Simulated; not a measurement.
# RhGa2Mo, PBE: a self-consistent calculation at fixed positions

Program: an electronic-structure code (development build), plane waves with its own PAW datasets. The cell is a known structure type with other elements put in, then strained and with its atoms displaced. It was generated, and needn't be a real material.

## Input

Lengths are in Å, energies in eV and positions fractional. Keys for the starting density, mixing and convergence are left out.

```yaml
crystal:
  lattice:
    - [-0.067755, 3.017266, 3.065266]
    - [3.000933, -0.059334, 3.056845]
    - [3.020352, 3.028263, -0.078753]
  atoms:
    - { symbol: Rh, position: [0.987373, 0.997042, 0.004595] }
    - { symbol: Ga, position: [0.24336, 0.250436, 0.25034] }
    - { symbol: Ga, position: [0.739658, 0.754736, 0.757903] }
    - { symbol: Mo, position: [0.514857, 0.500529, 0.490547] }
kpoints:
  mp_grid: { grid: [5, 5, 5], shift: [0.0, 0.5, 0.0] }
magnetization:
  spin_polarized: false
scf:
  occupations: { method: fermi_dirac }
  lower_state_search: "off"
hamiltonian:
  pseudopotentials: { kind: paw }
  xc: pbe
basis:
  ecutwfc: 420
```

## Result

- Free energy: -18925.4828 eV per cell, -4731.3707 eV per atom (its zero depends on the PAW datasets)
- Energy extrapolated to zero smearing: -18925.3871 eV per cell
- Valence electrons: 57
- k-points at the start of the run: 63
- Spin: not polarised

Electrons near each atom are the smooth valence density's integral over a sphere (radii in Å: Rh 1.40, Ga 1.40, Mo 1.40). The spheres may overlap, only waves up to 11 Å⁻¹ are summed, and the values aren't ionic charges.

| Atom | Electrons |
|---|---|
| Rh 1 | 16.40 |
| Ga 2 | 12.44 |
| Ga 3 | 12.45 |
| Mo 4 | 12.79 |

Long-wave Fourier components of the smooth valence density, as its integral over the cell times exp(-iG·r), in electrons:

| h k l | d, Å | Re | Im |
|---|---|---|---|
| 0 0 1 | 3.580 | 3.58 | -0.92 |
| 1 0 0 | 3.565 | 2.87 | 1.82 |
| 0 1 0 | 3.551 | 3.37 | 0.25 |
| 1 1 1 | 3.461 | 2.57 | 1.16 |
| 1 1 0 | 3.099 | 0.45 | -0.40 |
| 1 0 1 | 3.051 | 0.41 | -0.23 |
| 0 1 1 | 3.043 | 0.42 | 1.12 |
| 1 0 -1 | 2.203 | 27.5 | 1.23 |
| 0 1 -1 | 2.200 | 27.6 | 0.19 |
| 1 -1 0 | 2.173 | 27.2 | 1.03 |
| 2 1 1 | 2.150 | 26.8 | 1.40 |
| 1 2 1 | 2.141 | 26.7 | 0.37 |
| 1 1 2 | 2.138 | 26.7 | 0.19 |
| 1 1 -1 | 1.887 | 1.85 | 1.35 |

This state isn't known to be the ground state.
